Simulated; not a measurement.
# S4ZnIn2, PBE: a self-consistent calculation at fixed positions

Program: an electronic-structure code (development build), plane waves with its own PAW datasets. The cell matches entry 8103710 of the Crystallography Open Database, at 1.022 times its volume per atom.

## Input

Lengths are in Å, energies in eV and positions fractional. Keys for the starting density, mixing and convergence are left out.

```yaml
crystal:
  lattice:
    - [3.877382, 0.0, 0.0]
    - [-1.938691, 3.357913, 0.0]
    - [-1.938691, 1.119304, 12.441188]
  atoms:
    - { symbol: S, position: [0.459, 0.541, 0.377] }
    - { symbol: S, position: [0.294, 0.706, 0.882] }
    - { symbol: S, position: [0.872, 0.128, 0.616] }
    - { symbol: S, position: [0.04, 0.96, 0.12] }
    - { symbol: Zn, position: [0.396, 0.604, 0.188] }
    - { symbol: In, position: [0.166, 0.834, 0.498] }
    - { symbol: In, position: [0.937, 0.063, 0.811] }
kpoints:
  mp_grid: { grid: [5, 5, 2], shift: [0.5, 0.5, 0.5] }
magnetization:
  spin_polarized: false
scf:
  occupations: { method: cold, width: 0.0353 }
  lower_state_search: "off"
hamiltonian:
  pseudopotentials: { kind: paw }
  xc: pbe
basis:
  ecutwfc: 420
```

## Result

- Free energy: -18126.5602 eV per cell, -2589.5086 eV per atom (its zero depends on the PAW datasets)
- Energy extrapolated to zero smearing: -18126.5602 eV per cell
- Valence electrons: 62
- k-points at the start of the run: 15
- Spin: not polarised

Electrons near each atom are the smooth valence density's integral over a sphere (radii in Å: S 1.32, Zn 1.40, In 1.40). The spheres may overlap, only waves up to 11 Å⁻¹ are summed, and the values aren't ionic charges.

| Atom | Electrons |
|---|---|
| S 1 | 5.28 |
| S 2 | 5.44 |
| S 3 | 5.37 |
| S 4 | 5.31 |
| Zn 5 | 11.32 |
| In 6 | 11.33 |
| In 7 | 11.66 |

Long-wave Fourier components of the smooth valence density, as its integral over the cell times exp(-iG·r), in electrons:

| h k l | d, Å | Re | Im |
|---|---|---|---|
| 0 0 1 | 12.441 | -3.29 | 0.24 |
| 0 0 2 | 6.221 | -3.11 | 0.19 |
| 0 0 3 | 4.147 | -26.8 | -0.15 |
| 1 0 0 | 3.344 | 6.04 | -11.7 |
| 0 1 0 | 3.344 | 6.04 | 11.7 |
| 1 -1 -1 | 3.344 | 6.04 | 11.7 |
| 1 0 -1 | 3.305 | 6.63 | -11.9 |
| 0 1 1 | 3.305 | 6.63 | 11.9 |
| 1 -1 0 | 3.305 | 6.63 | 11.9 |
| 0 1 -1 | 3.159 | -10.1 | -16.1 |
| 1 0 1 | 3.159 | -10.1 | 16.1 |
| 1 -1 -2 | 3.159 | -10.1 | -16.1 |
| 0 0 4 | 3.110 | -2.87 | 0.84 |
| 0 1 2 | 3.062 | 4.62 | 6.90 |

This state isn't known to be the ground state.
